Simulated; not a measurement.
# KO8PdSe2, PBE: a self-consistent calculation at fixed positions

Program: an electronic-structure code (development build), plane waves with its own PAW datasets. The cell is a known structure type with other elements put in, then strained and with its atoms displaced. It was generated, and needn't be a real material.

## Input

Lengths are in Å, energies in eV and positions fractional. Keys for the starting density, mixing and convergence are left out.

```yaml
crystal:
  lattice:
    - [0.058484, 5.258509, -0.031266]
    - [5.136652, -2.568904, 0.024746]
    - [3.142823, 0.076443, -6.467321]
  atoms:
    - { symbol: K, position: [0.494963, 0.984849, 0.510412] }
    - { symbol: O, position: [0.682963, 0.360511, 0.077479] }
    - { symbol: O, position: [0.320952, 0.64663, 0.93223] }
    - { symbol: Pd, position: [0.995324, 0.988833, 0.999144] }
    - { symbol: O, position: [0.359004, 0.230419, 0.788895] }
    - { symbol: O, position: [0.145361, 0.762313, 0.216721] }
    - { symbol: O, position: [0.634273, 0.75899, 0.205412] }
    - { symbol: O, position: [0.851345, 0.230892, 0.79371] }
    - { symbol: Se, position: [0.697208, 0.405205, 0.836447] }
    - { symbol: Se, position: [0.299855, 0.604074, 0.149252] }
    - { symbol: O, position: [0.845496, 0.701515, 0.671181] }
    - { symbol: O, position: [0.158186, 0.299102, 0.329545] }
kpoints:
  mp_grid: { grid: [4, 4, 3], shift: [0.5, 0.5, 0.5] }
magnetization:
  spin_polarized: false
scf:
  occupations: { method: fermi_dirac }
  lower_state_search: "off"
hamiltonian:
  pseudopotentials: { kind: paw }
  xc: pbe
basis:
  ecutwfc: 420
```

## Result

- Free energy: -23975.0837 eV per cell, -1997.9236 eV per atom (its zero depends on the PAW datasets)
- Energy extrapolated to zero smearing: -23974.9922 eV per cell
- Valence electrons: 107
- k-points at the start of the run: 24
- Spin: not polarised

Electrons near each atom are the smooth valence density's integral over a sphere (radii in Å: K 1.40, O 0.95, Pd 1.40, Se 1.40). The spheres may overlap, only waves up to 11 Å⁻¹ are summed, and the values aren't ionic charges.

| Atom | Electrons |
|---|---|
| K 1 | 7.80 |
| O 2 | 5.74 |
| O 3 | 6.04 |
| Pd 4 | 17.54 |
| O 5 | 5.72 |
| O 6 | 5.80 |
| O 7 | 5.73 |
| O 8 | 5.82 |
| Se 9 | 18.85 |
| Se 10 | 19.33 |
| O 11 | 6.03 |
| O 12 | 5.88 |

Long-wave Fourier components of the smooth valence density, as its integral over the cell times exp(-iG·r), in electrons:

| h k l | d, Å | Re | Im |
|---|---|---|---|
| 0 0 1 | 6.473 | 34.5 | 0.92 |
| 0 1 1 | 4.927 | 12.8 | 1.91 |
| 0 1 0 | 4.650 | -7.60 | 2.42 |
| 1 0 0 | 4.607 | 0.69 | 0.04 |
| 1 -1 0 | 4.547 | 1.72 | -0.56 |
| 1 0 1 | 4.233 | -14.5 | -0.49 |
| 1 -1 -1 | 4.135 | -14.1 | -0.14 |
| 0 1 2 | 3.453 | 44.7 | 2.85 |
| 1 -1 1 | 3.410 | 28.6 | 0.48 |
| 1 0 -1 | 3.407 | 29.1 | 0.53 |
| 0 0 2 | 3.236 | -6.54 | -1.39 |
| 0 1 -1 | 3.178 | -23.6 | 0.84 |
| 1 0 2 | 2.985 | -1.34 | -0.06 |
| 1 -1 -2 | 2.932 | -2.92 | 1.05 |

This state isn't known to be the ground state.
